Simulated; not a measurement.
# CAlH5, PBE: a self-consistent calculation at fixed positions

Program: an electronic-structure code (development build), plane waves with its own PAW datasets. The system is an isolated atom, molecule or cluster in a periodic box.

## Input

Lengths are in Å, energies in eV and positions fractional. Keys for the starting density, mixing and convergence are left out.

```yaml
crystal:
  lattice:
    - [13.347713, 0.0, 0.0]
    - [0.0, 13.466814, 0.0]
    - [0.0, 0.0, 11.676751]
  atoms:
    - { symbol: C, position: [0.441042987, 0.43449408, 0.477139447], spin: 0.39 }
    - { symbol: Al, position: [0.534253013, 0.532787324, 0.523685542], spin: 0.0 }
    - { symbol: H, position: [0.35693234, 0.459283025, 0.493771522] }
    - { symbol: H, position: [0.441010376, 0.37150278, 0.535935401] }
    - { symbol: H, position: [0.450692468, 0.412573616, 0.402965297] }
    - { symbol: H, position: [0.64306766, 0.536482524, 0.481900806] }
    - { symbol: H, position: [0.50404192, 0.62849722, 0.597034703] }
kpoints:
  mp_grid: { grid: [1, 1, 1], shift: [0.0, 0.0, 0.0] }
magnetization:
  spin_polarized: true
scf:
  occupations: { method: gaussian, width: 0.0521 }
  lower_state_search: "off"
hamiltonian:
  pseudopotentials: { kind: paw }
  xc: pbe
basis:
  ecutwfc: 420
total_charge: -1
```

## Result

- Free energy: -867.8516 eV per cell, -123.9788 eV per atom (its zero depends on the PAW datasets)
- Valence electrons: 13
- Spin: collinear, with every site's spin moment under 0.01 μB

Electrons near each atom are the smooth valence density's integral over a sphere (radii in Å: C 1.06, Al 1.40, H 0.66). The spheres may overlap, only waves up to 11 Å⁻¹ are summed, and the values aren't ionic charges.

| Atom | Electrons |
|---|---|
| C 1 | 4.60 |
| Al 2 | 2.59 |
| H 3 | 0.76 |
| H 4 | 0.87 |
| H 5 | 1.11 |
| H 6 | 0.71 |
| H 7 | 0.68 |

Long-wave Fourier components of the smooth valence density, as its integral over the cell times exp(-iG·r), in electrons:

| h k l | d, Å | Re | Im |
|---|---|---|---|
| 0 1 0 | 13.467 | -10.7 | -1.54 |
| 1 0 0 | 13.348 | -10.6 | -1.31 |
| 0 0 1 | 11.677 | -11.3 | 0.10 |
| 1 1 0 | 9.480 | 7.72 | 2.24 |
| 1 -1 0 | 9.480 | 10.7 | -0.14 |
| 0 1 1 | 8.822 | 8.96 | 1.53 |
| 0 1 -1 | 8.822 | 10.6 | 1.29 |
| 1 0 1 | 8.789 | 9.35 | 1.16 |
| 1 0 -1 | 8.789 | 10.1 | 1.39 |
| 1 1 1 | 7.360 | -5.77 | -2.22 |
| 1 1 -1 | 7.360 | -8.04 | -2.40 |
| 1 -1 1 | 7.360 | -10.2 | 0.01 |
| 1 -1 -1 | 7.360 | -9.15 | 0.43 |
| 0 2 0 | 6.733 | 6.51 | 2.48 |

This state isn't known to be the ground state.
